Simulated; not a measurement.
# LaHg2, a composed functional: a self-consistent calculation at fixed positions

Program: an electronic-structure code (development build), plane waves with its own PAW datasets. The cell is a known structure type with other elements put in, then strained and with its atoms displaced. It was generated, and needn't be a real material.

## Input

Lengths are in Å, energies in eV and positions fractional. Keys for the starting density, mixing and convergence are left out.

```yaml
crystal:
  lattice:
    - [0.065386, 3.482798, 3.43977]
    - [3.402054, 0.109999, 3.395157]
    - [3.481488, 3.517619, 0.030565]
  atoms:
    - { symbol: La, position: [0.053564, 0.980304, 0.983277] }
    - { symbol: Hg, position: [0.254098, 0.245002, 0.246083] }
    - { symbol: Hg, position: [0.74521, 0.791075, 0.701286] }
kpoints:
  mp_grid: { grid: [3, 3, 3], shift: [0, 0, 0] }
magnetization:
  spin_polarized: false
scf:
  occupations: { method: fermi_dirac, width: 0.1283 }
hamiltonian:
  pseudopotentials: { kind: paw }
  xc: { exchange: pbesol, correlation: pbesol, exx: { coeff: 0.29 } }
basis:
  ecutwfc: 420
```

## Result

The hybrid ran on the mesh above. Its free energy and density were then corrected to a 5×5×5 mesh, by adding the change that a PBEsol run showed between the two meshes.

- Free energy: -33624.2808 eV per cell, -11208.0936 eV per atom (its zero depends on the PAW datasets)
- Valence electrons: 51
- k-points at the start of the run: 14
- Spin: not polarised

Electrons near each atom are the smooth valence density's integral over a sphere (radii in Å: La 1.40, Hg 1.40). The spheres may overlap, only waves up to 11 Å⁻¹ are summed, and the values aren't ionic charges.

| Atom | Electrons |
|---|---|
| La 1 | 8.39 |
| Hg 2 | 18.77 |
| Hg 3 | 18.79 |

Long-wave Fourier components of the smooth valence density, as its integral over the cell times exp(-iG·r), in electrons:

| h k l | d, Å | Re | Im |
|---|---|---|---|
| 1 1 1 | 4.026 | 6.61 | -0.60 |
| 0 0 1 | 3.978 | 1.60 | -0.08 |
| 1 0 0 | 3.925 | 4.56 | -1.89 |
| 0 1 0 | 3.858 | 9.81 | 0.19 |
| 1 0 1 | 3.442 | -22.1 | -5.72 |
| 0 1 1 | 3.407 | -22.8 | -0.32 |
| 1 1 0 | 3.401 | -22.4 | 2.00 |
| 1 1 2 | 2.474 | 22.6 | 4.44 |
| 2 1 1 | 2.447 | 22.7 | 0.05 |
| 1 0 -1 | 2.413 | 21.9 | -4.29 |
| 1 2 1 | 2.401 | 22.4 | -1.13 |
| 0 1 -1 | 2.393 | 20.8 | -5.20 |
| 1 -1 0 | 2.372 | 21.5 | 1.15 |
| 2 1 2 | 2.108 | -1.60 | -1.29 |

This state isn't known to be the ground state.
